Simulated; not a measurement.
# RbCrCl4, a composed functional: a self-consistent calculation at fixed positions

Program: an electronic-structure code (development build), plane waves with its own PAW datasets. The cell is a crystal's, with a point defect. It was generated, and needn't be a real material.

## Input

Lengths are in Å, energies in eV and positions fractional. Keys for the starting density, mixing and convergence are left out.

```yaml
crystal:
  lattice:
    - [0.008, 5.0364, 0.00465]
    - [5.052625, 0.008, -0.000627]
    - [2.531274, 2.51507, -7.718002]
  atoms:
    - { symbol: Rb, position: [0.361301, 0.368414, 0.28924] }
    - { symbol: Cr, position: [0.016794, 0.999136, 0.996118], spin: 3.0 }
    - { symbol: Cl, position: [0.653396, 0.166978, 0.699145] }
    - { symbol: Cl, position: [0.162381, 0.673496, 0.683633] }
    - { symbol: Cl, position: [0.350837, 0.855639, 0.316315] }
    - { symbol: Cl, position: [0.837905, 0.333702, 0.308268] }
kpoints:
  mp_grid: { grid: [2, 2, 1], shift: [0, 0, 0] }
magnetization:
  spin_polarized: true
scf:
  occupations: { method: gaussian, width: 0.0555 }
hamiltonian:
  pseudopotentials: { kind: paw }
  xc:
    exchange: pbe
    correlation: pbe
    exx: { coeff: 0.153, omega: 0.291 }
total_charge: -1
basis:
  ecutwfc: 420
```

## Result

The hybrid ran on the mesh above. Its free energy and density were then corrected to a 4×4×3 mesh, by adding the change that a PBE run showed between the two meshes.

- Free energy: -10962.3486 eV per cell, -1827.0581 eV per atom (its zero depends on the PAW datasets)
- Valence electrons: 52
- k-points at the start of the run: 4
- Spin: collinear
- Total spin moment of the cell: about 4.0 μB

Electrons near each atom are the smooth valence density's integral over a sphere (radii in Å: Rb 1.40, Cr 1.40, Cl 1.28). The spheres may overlap, only waves up to 11 Å⁻¹ are summed, and the values aren't ionic charges. The spin moments are the program's own, from other spheres that don't overlap.

| Atom | Electrons | Spin moment, μB |
|---|---|---|
| Rb 1 | 7.85 | -0.03 |
| Cr 2 | 12.53 | 4.53 |
| Cl 3 | 6.10 | -0.23 |
| Cl 4 | 6.10 | -0.28 |
| Cl 5 | 6.32 | -0.09 |
| Cl 6 | 6.35 | -0.12 |

Long-wave Fourier components of the smooth valence density, as its integral over the cell times exp(-iG·r), in electrons:

| h k l | d, Å | Re | Im |
|---|---|---|---|
| 0 0 1 | 7.720 | 1.30 | -7.03 |
| 0 1 1 | 4.802 | 7.37 | 4.88 |
| 0 1 0 | 4.802 | 8.02 | -4.92 |
| 1 0 0 | 4.791 | 6.72 | -5.93 |
| 1 0 1 | 4.785 | 8.13 | 4.67 |
| 0 0 2 | 3.860 | -8.23 | 3.50 |
| 0 1 2 | 3.606 | 15.3 | 3.95 |
| 0 1 -1 | 3.605 | 15.1 | -2.93 |
| 1 0 -1 | 3.603 | 14.7 | -3.08 |
| 1 0 2 | 3.596 | 15.2 | -0.03 |
| 1 1 1 | 3.573 | -2.02 | -0.24 |
| 1 -1 0 | 3.561 | -2.13 | -1.61 |
| 1 1 0 | 3.244 | 15.7 | 3.15 |
| 1 1 2 | 3.241 | 12.9 | -5.16 |

This state isn't known to be the ground state.
